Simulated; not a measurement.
# As4Se8Na4, r2SCAN: a self-consistent calculation at fixed positions

Program: an electronic-structure code (development build), plane waves with its own PAW datasets. The cell is a known structure type with other elements put in, at an estimated volume. It was generated, and needn't be a real material.

## Input

Lengths are in Å, energies in eV and positions fractional. Keys for the starting density, mixing and convergence are left out.

```yaml
crystal:
  lattice:
    - [6.11388, 0.0, 0.0]
    - [0.0, 11.780708, 0.0]
    - [-0.299577, 0.0, 5.813345]
  atoms:
    - { symbol: As, position: [0.4612, 0.141, 0.7786] }
    - { symbol: As, position: [0.5388, 0.641, 0.7214] }
    - { symbol: As, position: [0.5388, 0.859, 0.2214] }
    - { symbol: As, position: [0.4612, 0.359, 0.2786] }
    - { symbol: Se, position: [0.5235, 0.1604, 0.3693] }
    - { symbol: Se, position: [0.4765, 0.6604, 0.1307] }
    - { symbol: Se, position: [0.4765, 0.8396, 0.6307] }
    - { symbol: Se, position: [0.5235, 0.3396, 0.8693] }
    - { symbol: Na, position: [0.0094, 0.1249, 0.269] }
    - { symbol: Na, position: [0.9906, 0.6249, 0.231] }
    - { symbol: Na, position: [0.9906, 0.8751, 0.731] }
    - { symbol: Na, position: [0.0094, 0.3751, 0.769] }
    - { symbol: Se, position: [0.0906, 0.3756, 0.275] }
    - { symbol: Se, position: [0.9094, 0.8756, 0.225] }
    - { symbol: Se, position: [0.9094, 0.6244, 0.725] }
    - { symbol: Se, position: [0.0906, 0.1244, 0.775] }
kpoints:
  mp_grid: { grid: [3, 2, 3], shift: [0.5, 0.5, 0.5] }
magnetization:
  spin_polarized: false
scf:
  occupations: { method: fermi_dirac }
  lower_state_search: "off"
hamiltonian:
  pseudopotentials: { kind: paw }
  xc: r2scan
basis:
  ecutwfc: 500
```

## Result

- Free energy: -69247.9961 eV per cell, -4327.9998 eV per atom (its zero depends on the PAW datasets)
- Energy extrapolated to zero smearing: -69247.9959 eV per cell
- Valence electrons: 224
- k-points at the start of the run: 5
- Spin: not polarised

Electrons near each atom are the smooth valence density's integral over a sphere (radii in Å: As 1.40, Se 1.40, Na 1.40). The spheres may overlap, only waves up to 11 Å⁻¹ are summed, and the values aren't ionic charges.

| Atom | Electrons |
|---|---|
| As 1 | 14.06 |
| As 2 | 14.06 |
| As 3 | 14.06 |
| As 4 | 14.06 |
| Se 5 | 15.08 |
| Se 6 | 15.08 |
| Se 7 | 15.08 |
| Se 8 | 15.08 |
| Na 9 | 8.24 |
| Na 10 | 8.24 |
| Na 11 | 8.24 |
| Na 12 | 8.24 |
| Se 13 | 15.16 |
| Se 14 | 15.16 |
| Se 15 | 15.16 |
| Se 16 | 15.16 |

Long-wave Fourier components of the smooth valence density, as the integral over the cell of the density times exp(-iG·r), in electrons:

| h k l | d, Å | Re | Im |
|---|---|---|---|
| 1 0 0 | 6.106 | -27.2 | 0.00 |
| 0 2 0 | 5.890 | -34.6 | 0.00 |
| 1 1 0 | 5.421 | -25.4 | 0.00 |
| 1 -1 0 | 5.421 | 25.4 | 0.00 |
| 0 1 1 | 5.213 | -10.8 | 0.00 |
| 0 1 -1 | 5.213 | -10.8 | 0.00 |
| 1 2 0 | 4.239 | 31.5 | 0.00 |
| 1 -2 0 | 4.239 | 31.5 | 0.00 |
| 0 2 1 | 4.138 | 33.0 | 0.00 |
| 0 2 -1 | 4.138 | -33.0 | 0.00 |
| 1 1 -1 | 4.058 | -12.7 | 0.00 |
| 1 -1 -1 | 4.058 | -12.7 | 0.00 |
| 1 1 1 | 3.877 | 42.6 | 0.00 |
| 1 -1 1 | 3.877 | 42.6 | 0.00 |

This state isn't known to be the ground state.
